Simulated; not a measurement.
# AgLa, PBE with spin-orbit coupling: a self-consistent calculation at fixed positions

Program: an electronic-structure code (development build), plane waves with its own PAW datasets. The cell is a known structure type with other elements put in, at an estimated volume. It was generated, and needn't be a real material.

## Input

Lengths are in Å, energies in eV and positions fractional. Keys for the starting density, mixing and convergence are left out.

```yaml
crystal:
  lattice:
    - [3.791444, 0.0, 0.0]
    - [0.0, 3.791444, 0.0]
    - [0.0, 0.0, 3.791444]
  atoms:
    - { symbol: Ag, position: [0.0, 0.0, 0.0] }
    - { symbol: La, position: [0.5, 0.5, 0.5] }
kpoints:
  mp_grid: { grid: [5, 5, 5], shift: [0.0, 0.0, 0.0] }
magnetization:
  noncollinear: true
  spin_orbit: true
scf:
  occupations: { method: fermi_dirac }
hamiltonian:
  pseudopotentials: { kind: paw_fr }
  xc: pbe
basis:
  ecutwfc: 420
```

## Result

- Free energy: -13848.8668 eV per cell, -6924.4334 eV per atom (its zero depends on the PAW datasets)
- Energy extrapolated to zero smearing: -13848.8271 eV per cell
- Valence electrons: 30
- k-points at the start of the run: 10
- Spin: spinor wavefunctions, with every site's spin moment under 0.01 μB

Electrons near each atom are the smooth valence density's integral over a sphere (radii in Å: Ag 1.40, La 1.40). The spheres may overlap, only waves up to 11 Å⁻¹ are summed, and the values aren't ionic charges.

| Atom | Electrons |
|---|---|
| Ag 1 | 18.08 |
| La 2 | 8.19 |

Long-wave Fourier components of the smooth valence density, as its integral over the cell times exp(-iG·r), in electrons:

| h k l | d, Å | Re | Im |
|---|---|---|---|
| 0 0 1 | 3.791 | 9.04 | 0.00 |
| 0 1 0 | 3.791 | 9.04 | 0.00 |
| 1 0 0 | 3.791 | 9.04 | 0.00 |
| 0 1 1 | 2.681 | 14.7 | 0.00 |
| 0 1 -1 | 2.681 | 14.7 | 0.00 |
| 1 0 1 | 2.681 | 14.7 | 0.00 |
| 1 0 -1 | 2.681 | 14.7 | 0.00 |
| 1 1 0 | 2.681 | 14.7 | 0.00 |
| 1 -1 0 | 2.681 | 14.7 | 0.00 |
| 1 1 1 | 2.189 | 7.25 | 0.00 |
| 1 1 -1 | 2.189 | 7.25 | 0.00 |
| 1 -1 1 | 2.189 | 7.25 | 0.00 |
| 1 -1 -1 | 2.189 | 7.25 | 0.00 |
| 0 0 2 | 1.896 | 8.81 | 0.00 |

This state isn't known to be the ground state.
